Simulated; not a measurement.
# Se20Ge10, a composed functional: a self-consistent calculation at fixed positions

Program: an electronic-structure code (development build), plane waves with its own PAW datasets. The cell is a slab in vacuum. It was generated, and needn't be a real material.

## Input

Lengths are in Å, energies in eV and positions fractional. Keys for the starting density, mixing and convergence are left out.

```yaml
crystal:
  lattice:
    - [5.807941, 0.0, 0.0]
    - [2.944507, 5.470804, 0.0]
    - [0.0, 0.0, 36.927002]
  atoms:
    - { symbol: Se, position: [0.311268, 0.067401, 0.01468] }
    - { symbol: Se, position: [0.041866, 0.656463, 0.140287] }
    - { symbol: Se, position: [0.792919, 0.231389, 0.27613] }
    - { symbol: Se, position: [0.471464, 0.823571, 0.401395] }
    - { symbol: Se, position: [0.215548, 0.363395, 0.535988] }
    - { symbol: Se, position: [0.011797, 0.731847, 0.045113] }
    - { symbol: Se, position: [0.705758, 0.334359, 0.17738] }
    - { symbol: Se, position: [0.390894, 0.900232, 0.316042] }
    - { symbol: Se, position: [0.159129, 0.467645, 0.448069] }
    - { symbol: Se, position: [0.838488, 0.07814, 0.578004] }
    - { symbol: Se, position: [0.669552, 0.362474, 0.086199] }
    - { symbol: Se, position: [0.429097, 0.927686, 0.209235] }
    - { symbol: Se, position: [0.106356, 0.571788, 0.338269] }
    - { symbol: Se, position: [0.813968, 0.099482, 0.467372] }
    - { symbol: Se, position: [0.51091, 0.727876, 0.599882] }
    - { symbol: Se, position: [0.353072, 0.01834, 0.11868] }
    - { symbol: Se, position: [0.056892, 0.601702, 0.2397] }
    - { symbol: Se, position: [0.756225, 0.158576, 0.365384] }
    - { symbol: Se, position: [0.480807, 0.726855, 0.500357] }
    - { symbol: Se, position: [0.231188, 0.298551, 0.625585] }
    - { symbol: Ge, position: [0.790996, 0.667077, 0.100013] }
    - { symbol: Ge, position: [0.492333, 0.233608, 0.232191] }
    - { symbol: Ge, position: [0.196608, 0.860463, 0.357479] }
    - { symbol: Ge, position: [0.874434, 0.490948, 0.483632] }
    - { symbol: Ge, position: [0.571322, 0.032491, 0.614828] }
    - { symbol: Ge, position: [0.091502, 0.071303, 0.074156] }
    - { symbol: Ge, position: [0.777284, 0.604539, 0.204565] }
    - { symbol: Ge, position: [0.510349, 0.265785, 0.328729] }
    - { symbol: Ge, position: [0.250184, 0.813375, 0.454161] }
    - { symbol: Ge, position: [0.968052, 0.35297, 0.587341] }
kpoints:
  mp_grid: { grid: [4, 4, 1], shift: [0.5, 0.5, 0.0] }
magnetization:
  spin_polarized: false
scf:
  occupations: { method: fermi_dirac, width: 0.1031 }
  lower_state_search: "off"
hamiltonian:
  pseudopotentials: { kind: paw }
  xc: { exchange: { slater: 0.25, rpbe: 0.75 }, correlation: pbe }
basis:
  ecutwfc: 420
```

## Result

- Free energy: -151544.5811 eV per cell, -5051.4860 eV per atom (its zero depends on the PAW datasets)
- Energy extrapolated to zero smearing: -151544.4054 eV per cell
- Valence electrons: 460
- k-points at the start of the run: 8
- Spin: not polarised

Electrons near each atom are the smooth valence density's integral over a sphere (radii in Å: Se 1.40, Ge 1.40). The spheres may overlap, only waves up to 11 Å⁻¹ are summed, and the values aren't ionic charges.

| Atom | Electrons |
|---|---|
| Se 1 | 14.69 |
| Se 2 | 15.22 |
| Se 3 | 14.96 |
| Se 4 | 15.12 |
| Se 5 | 14.94 |
| Se 6 | 14.79 |
| Se 7 | 15.10 |
| Se 8 | 15.40 |
| Se 9 | 15.33 |
| Se 10 | 15.32 |
| Se 11 | 15.04 |
| Se 12 | 15.35 |
| Se 13 | 15.21 |
| Se 14 | 14.94 |
| Se 15 | 15.14 |
| Se 16 | 15.14 |
| Se 17 | 15.27 |
| Se 18 | 15.79 |
| Se 19 | 15.49 |
| Se 20 | 15.99 |
| Ge 21 | 13.34 |
| Ge 22 | 13.04 |
| Ge 23 | 13.99 |
| Ge 24 | 13.47 |
| Ge 25 | 14.09 |
| Ge 26 | 13.23 |
| Ge 27 | 13.86 |
| Ge 28 | 13.99 |
| Ge 29 | 13.46 |
| Ge 30 | 13.70 |

Long-wave Fourier components of the smooth valence density, as its integral over the cell times exp(-iG·r), in electrons:

| h k l | d, Å | Re | Im |
|---|---|---|---|
| 0 0 1 | 36.927 | -98.3 | -178 |
| 0 0 2 | 18.463 | 46.7 | -77.8 |
| 0 0 3 | 12.309 | -11.9 | 2.07 |
| 0 0 4 | 9.232 | -35.2 | -54.3 |
| 0 0 5 | 7.385 | 20.0 | -24.7 |
| 0 0 6 | 6.154 | -16.6 | 18.0 |
| 0 1 0 | 5.471 | 9.67 | -6.48 |
| 0 1 1 | 5.412 | 25.2 | 13.2 |
| 0 1 -1 | 5.412 | -7.32 | 7.99 |
| 0 0 7 | 5.275 | -53.3 | -73.1 |
| 0 1 2 | 5.245 | -11.8 | 23.4 |
| 0 1 -2 | 5.245 | 27.5 | 0.66 |
| 1 1 0 | 5.146 | -22.8 | -20.4 |
| 1 0 0 | 5.114 | -3.74 | -11.8 |

This state isn't known to be the ground state.
